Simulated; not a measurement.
# Pd2Mo2PrC, a composed functional +U: a self-consistent calculation at fixed positions

Program: an electronic-structure code (development build), plane waves with its own PAW datasets. The cell is a known structure type with other elements put in, at an estimated volume. It was generated, and needn't be a real material.

## Input

Lengths are in Å, energies in eV and positions fractional. Keys for the starting density, mixing and convergence are left out.

```yaml
crystal:
  lattice:
    - [4.177188, 0.0, 0.0]
    - [0.0, 4.177188, 0.0]
    - [0.0, 0.0, 5.362174]
  atoms:
    - { symbol: Pd, position: [0.5, 0.5, 0.2788] }
    - { symbol: Pd, position: [0.5, 0.5, 0.7212] }
    - { symbol: Mo, position: [0.0, 0.5, 0.0] }
    - { symbol: Mo, position: [0.5, 0.0, 0.0] }
    - { symbol: Pr, position: [0.0, 0.0, 0.5] }
    - { symbol: C, position: [0.0, 0.0, 0.0] }
kpoints:
  mp_grid: { grid: [4, 4, 4], shift: [0.5, 0.5, 0.5] }
magnetization:
  spin_polarized: false
scf:
  occupations: { method: methfessel_paxton, width: 0.0344 }
hamiltonian:
  pseudopotentials: { kind: paw }
  xc: { exchange: r2scan, correlation: pbesol }
  hubbard:
    projectors: all-electron-ortho-atomic
    sites: [{ species: Pr, l: f, u_eff: 4.14 }]
basis:
  ecutwfc: 500
```

## Result

- Free energy: -31146.9319 eV per cell, -5191.1553 eV per atom (its zero depends on the PAW datasets)
- Energy extrapolated to zero smearing: -31146.9319 eV per cell
- Valence electrons: 81
- k-points at the start of the run: 32 (the crystal's symmetry wasn't imposed)
- Spin: not polarised

Electrons near each atom are the smooth valence density's integral over a sphere (radii in Å: Pd 1.40, Mo 1.40, Pr 1.40, C 1.06). The spheres may overlap, only waves up to 11 Å⁻¹ are summed, and the values aren't ionic charges.

| Atom | Electrons |
|---|---|
| Pd 1 | 17.84 |
| Pd 2 | 17.84 |
| Mo 3 | 13.03 |
| Mo 4 | 13.04 |
| Pr 5 | 10.41 |
| C 6 | 4.12 |

Eigenvalues of the Hubbard occupation matrices (for one spin):

- Pr 5 4f: 0.01 0.01 0.01 0.01 0.02 0.02 0.98

Long-wave Fourier components of the smooth valence density, as its integral over the cell times exp(-iG·r), in electrons:

| h k l | d, Å | Re | Im |
|---|---|---|---|
| 0 0 1 | 5.362 | 11.0 | 0.00 |
| 0 1 0 | 4.177 | -17.3 | 0.00 |
| 1 0 0 | 4.177 | -17.3 | 0.00 |
| 0 1 1 | 3.295 | 0.85 | 0.00 |
| 0 1 -1 | 3.295 | 0.85 | 0.00 |
| 1 0 1 | 3.295 | 0.86 | 0.00 |
| 1 0 -1 | 3.295 | 0.86 | 0.00 |
| 1 1 0 | 2.954 | 15.7 | 0.00 |
| 1 -1 0 | 2.954 | 15.7 | 0.00 |
| 0 0 2 | 2.681 | 0.41 | 0.00 |
| 1 1 1 | 2.587 | -18.9 | 0.00 |
| 1 1 -1 | 2.587 | -18.9 | 0.00 |
| 1 -1 1 | 2.587 | -18.9 | 0.00 |
| 1 -1 -1 | 2.587 | -18.9 | 0.00 |

This state isn't known to be the ground state.
